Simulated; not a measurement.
# Yb2Br2O2, a composed functional: a self-consistent calculation at fixed positions

Program: an electronic-structure code (development build), plane waves with its own PAW datasets. The cell is a known structure type with other elements put in, at an estimated volume. It was generated, and needn't be a real material.

## Input

Lengths are in Å, energies in eV and positions fractional. Keys for the starting density, mixing and convergence are left out.

```yaml
crystal:
  lattice:
    - [3.725384, 0.0, 0.0]
    - [0.0, 3.725384, 0.0]
    - [0.0, 0.0, 8.266976]
  atoms:
    - { symbol: Yb, position: [0.75, 0.75, 0.36724] }
    - { symbol: Yb, position: [0.25, 0.25, 0.63276] }
    - { symbol: Br, position: [0.25, 0.25, 0.1718] }
    - { symbol: Br, position: [0.75, 0.75, 0.8282] }
    - { symbol: O, position: [0.75, 0.25, 0.5] }
    - { symbol: O, position: [0.25, 0.75, 0.5] }
kpoints:
  mp_grid: { grid: [5, 5, 2], shift: [0.5, 0.5, 0.0] }
magnetization:
  spin_polarized: false
scf:
  occupations: { method: fermi_dirac, width: 0.017 }
  lower_state_search: "off"
hamiltonian:
  pseudopotentials: { kind: paw }
  xc: { exchange: { rpw86: 0.51, pbe: 0.49 }, correlation: lyp }
basis:
  ecutwfc: 420
```

## Result

- Free energy: -34392.0515 eV per cell, -5732.0086 eV per atom (its zero depends on the PAW datasets)
- Energy extrapolated to zero smearing: -34392.0416 eV per cell
- Valence electrons: 74
- k-points at the start of the run: 12
- Spin: not polarised

Electrons near each atom are the smooth valence density's integral over a sphere (radii in Å: Yb 1.40, Br 1.40, O 0.95). The spheres may overlap, only waves up to 11 Å⁻¹ are summed, and the values aren't ionic charges.

| Atom | Electrons |
|---|---|
| Yb 1 | 22.26 |
| Yb 2 | 22.26 |
| Br 3 | 6.13 |
| Br 4 | 6.13 |
| O 5 | 5.82 |
| O 6 | 5.82 |

Long-wave Fourier components of the smooth valence density, as its integral over the cell times exp(-iG·r), in electrons:

| h k l | d, Å | Re | Im |
|---|---|---|---|
| 0 0 1 | 8.267 | -35.9 | 0.00 |
| 0 0 2 | 4.133 | 1.97 | 0.00 |
| 0 1 1 | 3.397 | 19.6 | 0.00 |
| 0 1 -1 | 3.397 | -19.6 | 0.00 |
| 1 0 1 | 3.397 | 19.6 | 0.00 |
| 1 0 -1 | 3.397 | -19.6 | 0.00 |
| 0 1 2 | 2.767 | -35.1 | 0.00 |
| 0 1 -2 | 2.767 | 35.1 | 0.00 |
| 1 0 2 | 2.767 | -35.1 | 0.00 |
| 1 0 -2 | 2.767 | 35.1 | 0.00 |
| 0 0 3 | 2.756 | 11.6 | 0.00 |
| 1 1 0 | 2.634 | -26.0 | 0.00 |
| 1 -1 0 | 2.634 | 26.0 | 0.00 |
| 1 1 1 | 2.510 | 9.73 | 0.00 |

This state isn't known to be the ground state.
